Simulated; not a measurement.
# IrAu4, a composed functional: a self-consistent calculation at fixed positions

Program: an electronic-structure code (development build), plane waves with its own PAW datasets. The cell is a known structure type with other elements put in, at an estimated volume. It was generated, and needn't be a real material.

## Input

Lengths are in Å, energies in eV and positions fractional. Keys for the starting density, mixing and convergence are left out.

```yaml
crystal:
  lattice:
    - [0.0, 0.0, 3.96013064]
    - [3.17923286, -3.17923286, 1.98006532]
    - [3.17923286, 3.17923286, -1.98006532]
  atoms:
    - { symbol: Ir, position: [0.0, 0.0, 0.0] }
    - { symbol: Au, position: [0.4, 0.8, 0.6] }
    - { symbol: Au, position: [0.2, 0.4, 0.8] }
    - { symbol: Au, position: [0.6, 0.2, 0.4] }
    - { symbol: Au, position: [0.8, 0.6, 0.2] }
kpoints:
  mp_grid: { grid: [5, 4, 4], shift: [0.5, 0.0, 0.0] }
magnetization:
  spin_polarized: false
scf:
  occupations: { method: fermi_dirac }
  lower_state_search: "off"
hamiltonian:
  pseudopotentials: { kind: paw }
  xc: { exchange: pbe, correlation: vwn5 }
basis:
  ecutwfc: 420
```

## Result

- Free energy: -64995.6243 eV per cell, -12999.1249 eV per atom (its zero depends on the PAW datasets)
- Energy extrapolated to zero smearing: -64995.5555 eV per cell
- Valence electrons: 93
- k-points at the start of the run: 42
- Spin: not polarised

Electrons near each atom are the smooth valence density's integral over a sphere (radii in Å: Ir 1.40, Au 1.40). The spheres may overlap, only waves up to 11 Å⁻¹ are summed, and the values aren't ionic charges.

| Atom | Electrons |
|---|---|
| Ir 1 | 15.93 |
| Au 2 | 18.03 |
| Au 3 | 18.03 |
| Au 4 | 18.03 |
| Au 5 | 18.03 |

Long-wave Fourier components of the smooth valence density, as its integral over the cell times exp(-iG·r), in electrons:

| h k l | d, Å | Re | Im |
|---|---|---|---|
| 0 0 1 | 4.496 | -1.86 | 0.00 |
| 0 1 0 | 4.496 | -1.86 | 0.00 |
| 1 0 -1 | 3.361 | -1.79 | 0.00 |
| 1 0 0 | 3.361 | -1.79 | 0.00 |
| 1 1 0 | 3.361 | -1.78 | 0.00 |
| 1 1 -1 | 3.361 | -1.78 | 0.00 |
| 0 1 1 | 3.179 | -1.77 | 0.00 |
| 0 1 -1 | 3.179 | -1.77 | 0.00 |
| 1 0 1 | 2.310 | 42.5 | 0.00 |
| 1 0 -2 | 2.310 | -1.54 | 0.00 |
| 1 1 1 | 2.310 | -1.54 | 0.00 |
| 1 1 -2 | 2.310 | 42.5 | 0.00 |
| 1 2 0 | 2.310 | 42.5 | 0.00 |
| 1 2 -1 | 2.310 | -1.54 | 0.00 |

This state isn't known to be the ground state.
